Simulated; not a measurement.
# Os2Ga4, PBE: a self-consistent calculation at fixed positions

Program: an electronic-structure code (development build), plane waves with its own PAW datasets. The cell is strained, with displaced atoms. It was generated, and needn't be a real material.

## Input

Lengths are in Å, energies in eV and positions fractional. Keys for the starting density, mixing and convergence are left out.

```yaml
crystal:
  lattice:
    - [-0.024259, 4.64943, -0.025141]
    - [0.057465, -2.347912, 4.207504]
    - [3.977401, 2.303624, 0.030148]
  atoms:
    - { symbol: Os, position: [0.970059, 0.99859, 0.011398] }
    - { symbol: Os, position: [0.260686, 0.49029, 0.491538] }
    - { symbol: Ga, position: [0.662039, 0.999335, 0.649305] }
    - { symbol: Ga, position: [0.311089, 0.003225, 0.344938] }
    - { symbol: Ga, position: [0.585113, 0.493584, 0.83669] }
    - { symbol: Ga, position: [0.930542, 0.520472, 0.14949] }
kpoints:
  mp_grid: { grid: [5, 4, 5], shift: [0.0, 0.5, 0.5] }
magnetization:
  spin_polarized: false
scf:
  occupations: { method: gaussian, width: 0.0516 }
  lower_state_search: "off"
hamiltonian:
  pseudopotentials: { kind: paw }
  xc: pbe
basis:
  ecutwfc: 420
```

## Result

- Free energy: -37900.9515 eV per cell, -6316.8252 eV per atom (its zero depends on the PAW datasets)
- Energy extrapolated to zero smearing: -37900.9515 eV per cell
- Valence electrons: 84
- k-points at the start of the run: 50
- Spin: not polarised

Electrons near each atom are the smooth valence density's integral over a sphere (radii in Å: Os 1.40, Ga 1.40). The spheres may overlap, only waves up to 11 Å⁻¹ are summed, and the values aren't ionic charges.

| Atom | Electrons |
|---|---|
| Os 1 | 15.26 |
| Os 2 | 15.26 |
| Ga 3 | 12.80 |
| Ga 4 | 12.79 |
| Ga 5 | 12.75 |
| Ga 6 | 12.78 |

Long-wave Fourier components of the smooth valence density, as its integral over the cell times exp(-iG·r), in electrons:

| h k l | d, Å | Re | Im |
|---|---|---|---|
| 0 1 0 | 4.194 | 0.12 | 0.14 |
| 0 0 1 | 3.989 | -0.47 | -1.17 |
| 1 -1 0 | 3.665 | 3.27 | 1.11 |
| 1 0 1 | 3.612 | 1.50 | 1.57 |
| 1 0 0 | 3.608 | 1.33 | -0.18 |
| 1 -1 1 | 3.607 | 0.07 | -2.64 |
| 0 1 1 | 2.922 | -1.45 | 0.37 |
| 0 1 -1 | 2.860 | -3.63 | 2.03 |
| 2 -1 1 | 2.325 | -0.48 | 6.02 |
| 1 -2 0 | 2.320 | -1.75 | 3.41 |
| 1 1 1 | 2.293 | 0.13 | 2.13 |
| 1 -2 1 | 2.290 | 0.24 | 1.19 |
| 1 1 0 | 2.277 | -1.29 | 1.18 |
| 1 -1 -1 | 2.249 | 19.1 | -18.6 |

This state isn't known to be the ground state.
